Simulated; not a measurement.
# Tl2K2P2, r2SCANh: a self-consistent calculation at fixed positions

Program: an electronic-structure code (development build), plane waves with its own PAW datasets. The cell is a known structure type with other elements put in, at an estimated volume. It was generated, and needn't be a real material.

## Input

Lengths are in Å, energies in eV and positions fractional. Keys for the starting density, mixing and convergence are left out.

```yaml
crystal:
  lattice:
    - [0.0, 3.740564, 0.0]
    - [6.647482, -1.870282, 0.0]
    - [1.844271, 0.0, -6.226154]
  atoms:
    - { symbol: Tl, position: [0.362, 0.724, 0.851] }
    - { symbol: Tl, position: [0.638, 0.276, 0.149] }
    - { symbol: K, position: [0.128, 0.256, 0.654] }
    - { symbol: K, position: [0.872, 0.744, 0.346] }
    - { symbol: P, position: [0.748, 0.496, 0.76] }
    - { symbol: P, position: [0.252, 0.504, 0.24] }
kpoints:
  mp_grid: { grid: [3, 2, 2], shift: [0, 0, 0] }
magnetization:
  spin_polarized: false
scf:
  occupations: { method: gaussian, width: 0.2877 }
hamiltonian:
  pseudopotentials: { kind: paw }
  xc: r2scanh
basis:
  ecutwfc: 500
```

## Result

The hybrid ran on the mesh above. Its free energy and density were then corrected to a 5×3×3 mesh, by adding the change that an r2SCAN run showed between the two meshes.

- Free energy: -27516.0553 eV per cell, -4586.0092 eV per atom (its zero depends on the PAW datasets)
- Valence electrons: 54
- k-points at the start of the run: 8
- Spin: not polarised

Electrons near each atom are the smooth valence density's integral over a sphere (radii in Å: Tl 1.40, K 1.40, P 1.39). The spheres may overlap, only waves up to 11 Å⁻¹ are summed, and the values aren't ionic charges.

| Atom | Electrons |
|---|---|
| Tl 1 | 11.46 |
| Tl 2 | 11.46 |
| K 3 | 8.03 |
| K 4 | 8.03 |
| P 5 | 4.69 |
| P 6 | 4.69 |

Long-wave Fourier components of the smooth valence density, as its integral over the cell times exp(-iG·r), in electrons:

| h k l | d, Å | Re | Im |
|---|---|---|---|
| 0 1 0 | 6.374 | -12.5 | 0.00 |
| 0 0 1 | 6.226 | 4.92 | 0.00 |
| 0 1 1 | 5.263 | -6.56 | 0.00 |
| 0 1 -1 | 3.931 | 2.09 | 0.00 |
| 1 0 0 | 3.589 | -2.70 | 0.00 |
| 1 -1 0 | 3.589 | -2.71 | 0.00 |
| 0 2 1 | 3.234 | 0.69 | 0.00 |
| 1 0 1 | 3.223 | 1.32 | 0.00 |
| 1 -1 -1 | 3.223 | 1.32 | 0.00 |
| 0 2 0 | 3.187 | -20.3 | 0.00 |
| 0 1 2 | 3.175 | -18.9 | 0.00 |
| 0 0 2 | 3.113 | -12.0 | 0.00 |
| 1 0 -1 | 3.007 | -20.2 | 0.00 |
| 1 -1 1 | 3.007 | -20.2 | 0.00 |

This state isn't known to be the ground state.
